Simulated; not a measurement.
# P11Ag3, PBE: a self-consistent calculation at fixed positions

Program: an electronic-structure code (development build), plane waves with its own PAW datasets. The cell is strained, with displaced atoms. It was generated, and needn't be a real material.

## Input

Lengths are in Å, energies in eV and positions fractional. Keys for the starting density, mixing and convergence are left out.

```yaml
crystal:
  lattice:
    - [6.344994, 3.732604, 0.030581]
    - [6.313439, -3.67831, 0.062743]
    - [3.064258, 0.037978, -5.693809]
  atoms:
    - { symbol: P, position: [0.723187, 0.240215, 0.529728] }
    - { symbol: P, position: [0.21488, 0.731647, 0.525524] }
    - { symbol: P, position: [0.385067, 0.958034, 0.262781] }
    - { symbol: P, position: [0.942869, 0.393284, 0.267742] }
    - { symbol: Ag, position: [0.698331, 0.720782, 0.01275] }
    - { symbol: P, position: [0.191989, 0.17633, 0.060565] }
    - { symbol: P, position: [0.637387, 0.206868, 0.259459] }
    - { symbol: P, position: [0.179058, 0.618501, 0.283178] }
    - { symbol: Ag, position: [0.430515, 0.379743, 0.807815] }
    - { symbol: Ag, position: [0.976212, 0.025328, 0.985933] }
    - { symbol: P, position: [0.38437, 0.079293, 0.526817] }
    - { symbol: P, position: [0.08938, 0.385002, 0.517239] }
    - { symbol: P, position: [0.525292, 0.504863, 0.031079] }
    - { symbol: P, position: [0.897969, 0.921203, 0.741928] }
kpoints:
  mp_grid: { grid: [3, 3, 3], shift: [0.0, 0.5, 0.0] }
magnetization:
  spin_polarized: false
scf:
  occupations: { method: fermi_dirac }
  lower_state_search: "off"
hamiltonian:
  pseudopotentials: { kind: paw }
  xc: pbe
basis:
  ecutwfc: 420
```

## Result

- Free energy: -31082.8324 eV per cell, -2220.2023 eV per atom (its zero depends on the PAW datasets)
- Energy extrapolated to zero smearing: -31082.8280 eV per cell
- Valence electrons: 112
- k-points at the start of the run: 14
- Spin: not polarised

Electrons near each atom are the smooth valence density's integral over a sphere (radii in Å: P 1.39, Ag 1.40). The spheres may overlap, only waves up to 11 Å⁻¹ are summed, and the values aren't ionic charges.

| Atom | Electrons |
|---|---|
| P 1 | 5.10 |
| P 2 | 4.79 |
| P 3 | 5.11 |
| P 4 | 4.96 |
| Ag 5 | 18.30 |
| P 6 | 5.12 |
| P 7 | 5.04 |
| P 8 | 5.06 |
| Ag 9 | 18.33 |
| Ag 10 | 18.18 |
| P 11 | 4.70 |
| P 12 | 5.03 |
| P 13 | 4.88 |
| P 14 | 4.91 |

Long-wave Fourier components of the smooth valence density, as its integral over the cell times exp(-iG·r), in electrons:

| h k l | d, Å | Re | Im |
|---|---|---|---|
| 1 0 0 | 6.188 | -2.90 | 4.45 |
| 0 1 0 | 6.169 | 1.76 | -6.05 |
| 0 0 1 | 5.716 | 30.0 | 5.00 |
| 1 1 0 | 5.596 | 10.0 | 8.20 |
| 1 1 1 | 5.478 | -13.7 | 4.14 |
| 1 0 1 | 4.897 | 5.69 | 8.24 |
| 0 1 1 | 4.840 | 14.4 | 4.96 |
| 0 1 -1 | 3.751 | -0.74 | 14.2 |
| 1 0 -1 | 3.733 | -0.87 | 23.5 |
| 1 -1 0 | 3.705 | 33.4 | 0.71 |
| 2 1 1 | 3.623 | 30.7 | -11.2 |
| 1 2 1 | 3.592 | 29.2 | -11.9 |
| 2 1 0 | 3.337 | 18.6 | -14.2 |
| 1 2 0 | 3.327 | 20.8 | -21.7 |

This state isn't known to be the ground state.
